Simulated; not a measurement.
# KYbSe2, r2SCAN with spin-orbit coupling: a self-consistent calculation at fixed positions

Program: an electronic-structure code (development build), plane waves with its own PAW datasets. The cell matches entry 8100307 of the Crystallography Open Database, at 0.995 times its volume per atom.

## Input

Lengths are in Å, energies in eV and positions fractional. Keys for the starting density, mixing and convergence are left out.

```yaml
crystal:
  lattice:
    - [2.051711, 3.553668, 0.0]
    - [-2.051711, 3.553668, 0.0]
    - [-2.051711, 1.184553, 7.551725]
  atoms:
    - { symbol: K, position: [0.5, 0.0, 0.5] }
    - { symbol: Yb, position: [0.0, 0.0, 0.0], spin: 1, spin_axis: [0.5, 0.86603, 0.0] }
    - { symbol: Se, position: [0.2653, 0.4694, 0.7959] }
    - { symbol: Se, position: [0.7347, 0.5306, 0.2041] }
kpoints:
  mp_grid: { grid: [5, 5, 3], shift: [0.0, 0.5, 0.5] }
magnetization:
  noncollinear: true
  spin_orbit: true
scf:
  occupations: { method: fermi_dirac, width: 0.0418 }
hamiltonian:
  pseudopotentials: { kind: paw_fr }
  xc: r2scan
basis:
  ecutwfc: 500
```

## Result

- Free energy: -26280.9214 eV per cell, -6570.2303 eV per atom (its zero depends on the PAW datasets)
- Energy extrapolated to zero smearing: -26280.9110 eV per cell
- Valence electrons: 65
- k-points at the start of the run: 38
- Spin: spinor wavefunctions
- Total spin moment of the cell: about (0.4, 0.7, 0.0) μB

Electrons near each atom are the smooth valence density's integral over a sphere (radii in Å: K 1.40, Yb 1.40, Se 1.40). The spheres may overlap, only waves up to 11 Å⁻¹ are summed, and the values aren't ionic charges. The spin moments are the program's own, under a smooth weight round each atom that overlaps its neighbours', so an atom can show some of a neighbour's spin and they needn't add up to the total.

| Atom | Electrons | Spin moment (x, y, z), μB |
|---|---|---|
| K 1 | 7.88 | 0.00, 0.00, 0.00 |
| Yb 2 | 21.88 | 0.29, 0.51, 0.00 |
| Se 3 | 15.16 | 0.02, 0.04, 0.00 |
| Se 4 | 15.16 | 0.02, 0.04, 0.00 |

Long-wave Fourier components of the smooth valence density, as its integral over the cell times exp(-iG·r), in electrons:

| h k l | d, Å | Re | Im |
|---|---|---|---|
| 0 0 1 | 7.552 | 22.8 | 0.00 |
| 0 0 2 | 3.776 | 3.34 | 0.00 |
| 1 1 0 | 3.511 | 9.65 | 0.00 |
| 0 1 1 | 3.511 | 9.65 | 0.00 |
| 1 0 0 | 3.511 | 9.65 | 0.00 |
| 0 1 0 | 3.391 | -0.16 | 0.00 |
| 1 0 -1 | 3.391 | -0.18 | 0.00 |
| 1 1 1 | 3.391 | -0.18 | 0.00 |
| 1 1 -1 | 3.010 | 41.8 | 0.00 |
| 0 1 2 | 3.010 | 41.8 | 0.00 |
| 1 0 1 | 3.010 | 41.8 | 0.00 |
| 0 1 -1 | 2.796 | 1.26 | 0.00 |
| 1 0 -2 | 2.796 | 1.25 | 0.00 |
| 1 1 2 | 2.796 | 1.25 | 0.00 |

This state isn't known to be the ground state.
